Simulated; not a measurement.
# MnNiF6, PBE: a self-consistent calculation at fixed positions

Program: an electronic-structure code (development build), plane waves with its own PAW datasets. The cell is a known structure type with other elements put in, at an estimated volume. It was generated, and needn't be a real material.

## Input

Lengths are in Å, energies in eV and positions fractional. Keys for the starting density, mixing and convergence are left out.

```yaml
crystal:
  lattice:
    - [2.45402639, 4.25049558, 0.0]
    - [-2.45402639, 4.25049558, 0.0]
    - [0.0, -2.83366071, 4.39621151]
  atoms:
    - { symbol: Mn, position: [0.5, 0.5, 0.5], spin: 4.5, spin_axis: [-0.26021, 0.29303, 0.92001] }
    - { symbol: Ni, position: [0.0, 0.0, 0.0], spin: 2, spin_axis: [0.87748, 0.45841, 0.141] }
    - { symbol: F, position: [0.239, 0.619, 0.76] }
    - { symbol: F, position: [0.902, 0.239, 0.76] }
    - { symbol: F, position: [0.619, 0.902, 0.76] }
    - { symbol: F, position: [0.761, 0.381, 0.24] }
    - { symbol: F, position: [0.098, 0.761, 0.24] }
    - { symbol: F, position: [0.381, 0.098, 0.24] }
kpoints:
  mp_grid: { grid: [5, 5, 4], shift: [0.0, 0.0, 0.5] }
magnetization:
  noncollinear: true
  spin_orbit: false
scf:
  occupations: { method: methfessel_paxton, width: 0.0881 }
hamiltonian:
  pseudopotentials: { kind: paw }
  xc: pbe
total_charge: -1
basis:
  ecutwfc: 420
```

## Result

- Free energy: -14582.4574 eV per cell, -1822.8072 eV per atom (its zero depends on the PAW datasets)
- Energy extrapolated to zero smearing: -14582.4572 eV per cell
- Valence electrons: 76
- k-points at the start of the run: 50
- Spin: spinor wavefunctions
- Total spin moment of the cell: about (0.1, 2.5, 5.5) μB

Electrons near each atom are the smooth valence density's integral over a sphere (radii in Å: Mn 1.40, Ni 1.38, F 0.96). The spheres may overlap, only waves up to 11 Å⁻¹ are summed, and the values aren't ionic charges. The spin moments are the program's own, under a smooth weight round each atom that overlaps its neighbours', so an atom can show some of a neighbour's spin and they needn't add up to the total.

| Atom | Electrons | Spin moment (x, y, z), μB |
|---|---|---|
| Mn 1 | 14.74 | 0.05, 1.56, 3.44 |
| Ni 2 | 19.02 | 0.02, 0.57, 1.25 |
| F 3 | 6.77 | 0.01, 0.13, 0.29 |
| F 4 | 6.77 | 0.01, 0.13, 0.29 |
| F 5 | 6.77 | 0.00, 0.13, 0.29 |
| F 6 | 6.77 | 0.01, 0.13, 0.29 |
| F 7 | 6.77 | 0.01, 0.13, 0.29 |
| F 8 | 6.77 | 0.00, 0.13, 0.29 |

Long-wave Fourier components of the smooth valence density, as its integral over the cell times exp(-iG·r), in electrons:

| h k l | d, Å | Re | Im |
|---|---|---|---|
| 0 0 1 | 4.396 | 5.59 | 0.00 |
| 1 0 0 | 4.046 | 5.09 | 0.00 |
| 1 1 -1 | 4.046 | 5.09 | 0.00 |
| 0 1 0 | 4.046 | 5.08 | 0.00 |
| 1 0 -1 | 3.573 | 28.6 | 0.00 |
| 1 1 0 | 3.573 | 28.7 | 0.00 |
| 0 1 -1 | 3.573 | 28.6 | 0.00 |
| 1 0 1 | 2.605 | 19.3 | 0.00 |
| 1 1 -2 | 2.605 | 19.3 | 0.00 |
| 0 1 1 | 2.605 | 19.3 | 0.00 |
| 2 1 -1 | 2.454 | 7.08 | 0.00 |
| 1 -1 0 | 2.454 | 7.08 | 0.00 |
| 1 2 -1 | 2.454 | 7.08 | 0.00 |
| 1 0 -2 | 2.241 | 1.95 | 0.00 |

This state isn't known to be the ground state.
